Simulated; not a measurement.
# Ga2Pt2Mn2, PBE: a self-consistent calculation at fixed positions

Program: an electronic-structure code (development build), plane waves with its own PAW datasets. The cell is a slab in vacuum. It was generated, and needn't be a real material.

## Input

Lengths are in Å, energies in eV and positions fractional. Keys for the starting density, mixing and convergence are left out.

```yaml
crystal:
  lattice:
    - [5.413246, 0.0, 0.0]
    - [0.019254, 4.143633, 0.0]
    - [0.0, 0.0, 16.439865]
  atoms:
    - { symbol: Ga, position: [0.760848, 0.773032, 0.036738] }
    - { symbol: Ga, position: [0.246397, 0.707066, 0.194941] }
    - { symbol: Pt, position: [0.244426, 0.718818, 0.044602] }
    - { symbol: Pt, position: [0.717463, 0.784591, 0.192203] }
    - { symbol: Mn, position: [0.021816, 0.278946, 0.114417] }
    - { symbol: Mn, position: [0.51277, 0.243367, 0.110709] }
kpoints:
  mp_grid: { grid: [4, 4, 1], shift: [0.0, 0.0, 0.0] }
magnetization:
  spin_polarized: false
scf:
  occupations: { method: fermi_dirac }
  lower_state_search: "off"
hamiltonian:
  pseudopotentials: { kind: paw }
  xc: pbe
basis:
  ecutwfc: 420
```

## Result

- Free energy: -40405.6808 eV per cell, -6734.2801 eV per atom (its zero depends on the PAW datasets)
- Energy extrapolated to zero smearing: -40405.4757 eV per cell
- Valence electrons: 92
- k-points at the start of the run: 10
- Spin: not polarised

Electrons near each atom are the smooth valence density's integral over a sphere (radii in Å: Ga 1.40, Pt 1.40, Mn 1.40). The spheres may overlap, only waves up to 11 Å⁻¹ are summed, and the values aren't ionic charges.

| Atom | Electrons |
|---|---|
| Ga 1 | 11.97 |
| Ga 2 | 12.04 |
| Pt 3 | 16.94 |
| Pt 4 | 16.86 |
| Mn 5 | 14.34 |
| Mn 6 | 14.32 |

Long-wave Fourier components of the smooth valence density, as the integral over the cell of the density times exp(-iG·r), in electrons:

| h k l | d, Å | Re | Im |
|---|---|---|---|
| 0 0 1 | 16.440 | 62.5 | -55.6 |
| 0 0 2 | 8.220 | 7.60 | -61.2 |
| 0 0 3 | 5.480 | -18.3 | -28.4 |
| 1 0 0 | 5.413 | -1.63 | -1.08 |
| 1 0 1 | 5.142 | 1.13 | -0.56 |
| 1 0 -1 | 5.142 | -1.14 | -4.80 |
| 1 0 2 | 4.521 | 1.39 | -3.45 |
| 1 0 -2 | 4.521 | 3.57 | -5.77 |
| 0 1 0 | 4.144 | -2.72 | 22.9 |
| 0 0 4 | 4.110 | -7.42 | -4.27 |
| 0 1 1 | 4.018 | 9.86 | 13.9 |
| 0 1 -1 | 4.018 | -14.4 | 11.1 |
| 1 0 3 | 3.851 | -2.16 | -4.47 |
| 1 0 -3 | 3.851 | 6.89 | -1.63 |

This state isn't known to be the ground state. Spin polarisation was switched off, and a magnetic state may lie much lower.
